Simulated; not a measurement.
# LuK2B2O6, a composed functional: a self-consistent calculation at fixed positions

Program: an electronic-structure code (development build), plane waves with its own PAW datasets. The cell is a known structure type with other elements put in, at an estimated volume, with no exact symmetry. It was generated, and needn't be a real material.

## Input

Lengths are in Å, energies in eV and positions fractional. Keys for the starting density, mixing and convergence are left out.

```yaml
crystal:
  lattice:
    - [2.49260309, 4.62295154, -0.01198394]
    - [-2.66519108, 4.72259516, 0.00579313]
    - [0.03787991, -3.11913269, 5.9238476]
  atoms:
    - { symbol: Lu, position: [0.998827, 0.000837, 0.001148] }
    - { symbol: K, position: [0.213436, 0.208556, 0.628424] }
    - { symbol: K, position: [0.794342, 0.789813, 0.371303] }
    - { symbol: B, position: [0.406569, 0.404424, 0.211766] }
    - { symbol: B, position: [0.600151, 0.590804, 0.791086] }
    - { symbol: O, position: [0.249877, 0.249096, 0.209413] }
    - { symbol: O, position: [0.699881, 0.259582, 0.212005] }
    - { symbol: O, position: [0.260995, 0.705413, 0.214017] }
    - { symbol: O, position: [0.294797, 0.744428, 0.782491] }
    - { symbol: O, position: [0.747995, 0.747385, 0.788152] }
    - { symbol: O, position: [0.741921, 0.294523, 0.787423] }
kpoints:
  mp_grid: { grid: [4, 4, 3], shift: [0.0, 0.0, 0.0] }
magnetization:
  spin_polarized: false
scf:
  occupations: { method: methfessel_paxton, width: 0.1983 }
  lower_state_search: "off"
hamiltonian:
  pseudopotentials: { kind: paw }
  xc: { exchange: { slater: 0.14, pbe: 0.86 }, correlation: lyp }
basis:
  ecutwfc: 420
```

## Result

- Free energy: -21449.9570 eV per cell, -1949.9961 eV per atom (its zero depends on the PAW datasets)
- Energy extrapolated to zero smearing: -21449.9575 eV per cell
- Valence electrons: 85
- k-points at the start of the run: 26
- Spin: not polarised

Electrons near each atom are the smooth valence density's integral over a sphere (radii in Å: Lu 1.40, K 1.40, B 1.15, O 0.95). The spheres may overlap, only waves up to 11 Å⁻¹ are summed, and the values aren't ionic charges.

| Atom | Electrons |
|---|---|
| Lu 1 | 23.54 |
| K 2 | 7.88 |
| K 3 | 7.88 |
| B 4 | 5.37 |
| B 5 | 5.34 |
| O 6 | 5.81 |
| O 7 | 5.94 |
| O 8 | 5.86 |
| O 9 | 5.89 |
| O 10 | 5.81 |
| O 11 | 5.89 |

Long-wave Fourier components of the smooth valence density, as its integral over the cell times exp(-iG·r), in electrons:

| h k l | d, Å | Re | Im |
|---|---|---|---|
| 0 0 1 | 5.922 | 20.8 | -0.13 |
| 1 1 -1 | 4.519 | 18.0 | 0.09 |
| 0 1 0 | 4.447 | 17.2 | -0.13 |
| 1 0 0 | 4.303 | 16.8 | 0.07 |
| 1 1 0 | 4.131 | 20.1 | 0.01 |
| 0 1 -1 | 4.067 | 19.7 | -0.30 |
| 1 0 -1 | 3.984 | 19.7 | 0.50 |
| 1 1 -2 | 3.221 | 11.3 | 0.46 |
| 0 1 1 | 3.199 | 11.3 | -0.47 |
| 1 0 1 | 3.131 | 11.1 | 0.21 |
| 0 0 2 | 2.961 | -9.55 | -0.55 |
| 1 1 1 | 2.826 | 33.6 | -0.30 |
| 0 1 -2 | 2.802 | 34.4 | 0.04 |
| 1 0 -2 | 2.784 | 34.7 | 0.08 |

This state isn't known to be the ground state.
